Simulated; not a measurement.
# AgF6Zn, a composed functional: a self-consistent calculation at fixed positions

Program: an electronic-structure code (development build), plane waves with its own PAW datasets. The cell is a known structure type with other elements put in, at an estimated volume. It was generated, and needn't be a real material.

## Input

Lengths are in Å, energies in eV and positions fractional. Keys for the starting density, mixing and convergence are left out.

```yaml
crystal:
  lattice:
    - [2.545407, 4.408768, 0.0]
    - [-2.545407, 4.408768, 0.0]
    - [0.0, -2.939178, 4.709177]
  atoms:
    - { symbol: Ag, position: [0.0, 0.0, 0.0] }
    - { symbol: F, position: [0.234, 0.644, 0.745] }
    - { symbol: F, position: [0.867, 0.234, 0.745] }
    - { symbol: F, position: [0.644, 0.867, 0.745] }
    - { symbol: F, position: [0.766, 0.356, 0.255] }
    - { symbol: F, position: [0.133, 0.766, 0.255] }
    - { symbol: F, position: [0.356, 0.133, 0.255] }
    - { symbol: Zn, position: [0.5, 0.5, 0.5] }
kpoints:
  mp_grid: { grid: [4, 4, 4], shift: [0.0, 0.0, 0.0] }
magnetization:
  spin_polarized: false
scf:
  occupations: { method: fermi_dirac }
  lower_state_search: "off"
hamiltonian:
  pseudopotentials: { kind: paw }
  xc: { exchange: { slater: 0.82, rpw86: 0.18 }, correlation: pbe }
basis:
  ecutwfc: 420
```

## Result

- Free energy: -15417.9628 eV per cell, -1927.2454 eV per atom (its zero depends on the PAW datasets)
- Energy extrapolated to zero smearing: -15417.8971 eV per cell
- Valence electrons: 73
- k-points at the start of the run: 14
- Spin: not polarised

Electrons near each atom are the smooth valence density's integral over a sphere (radii in Å: Ag 1.40, F 0.96, Zn 1.40). The spheres may overlap, only waves up to 11 Å⁻¹ are summed, and the values aren't ionic charges.

| Atom | Electrons |
|---|---|
| Ag 1 | 18.92 |
| F 2 | 6.65 |
| F 3 | 6.65 |
| F 4 | 6.65 |
| F 5 | 6.65 |
| F 6 | 6.65 |
| F 7 | 6.65 |
| Zn 8 | 11.68 |

Long-wave Fourier components of the smooth valence density, as its integral over the cell times exp(-iG·r), in electrons:

| h k l | d, Å | Re | Im |
|---|---|---|---|
| 0 0 1 | 4.709 | 4.34 | 0.00 |
| 1 1 -1 | 4.209 | 7.12 | 0.00 |
| 0 1 0 | 4.209 | 7.12 | 0.00 |
| 1 0 0 | 4.209 | 7.12 | 0.00 |
| 1 1 0 | 3.740 | 29.3 | 0.00 |
| 0 1 -1 | 3.740 | 29.3 | 0.00 |
| 1 0 -1 | 3.740 | 29.3 | 0.00 |
| 0 1 1 | 2.756 | 13.9 | 0.00 |
| 1 0 1 | 2.756 | 13.9 | 0.00 |
| 1 1 -2 | 2.756 | 13.9 | 0.00 |
| 1 2 -1 | 2.545 | 5.29 | 0.00 |
| 1 -1 0 | 2.545 | 5.29 | 0.00 |
| 2 1 -1 | 2.545 | 5.29 | 0.00 |
| 0 1 -2 | 2.379 | 1.14 | 0.00 |

This state isn't known to be the ground state.
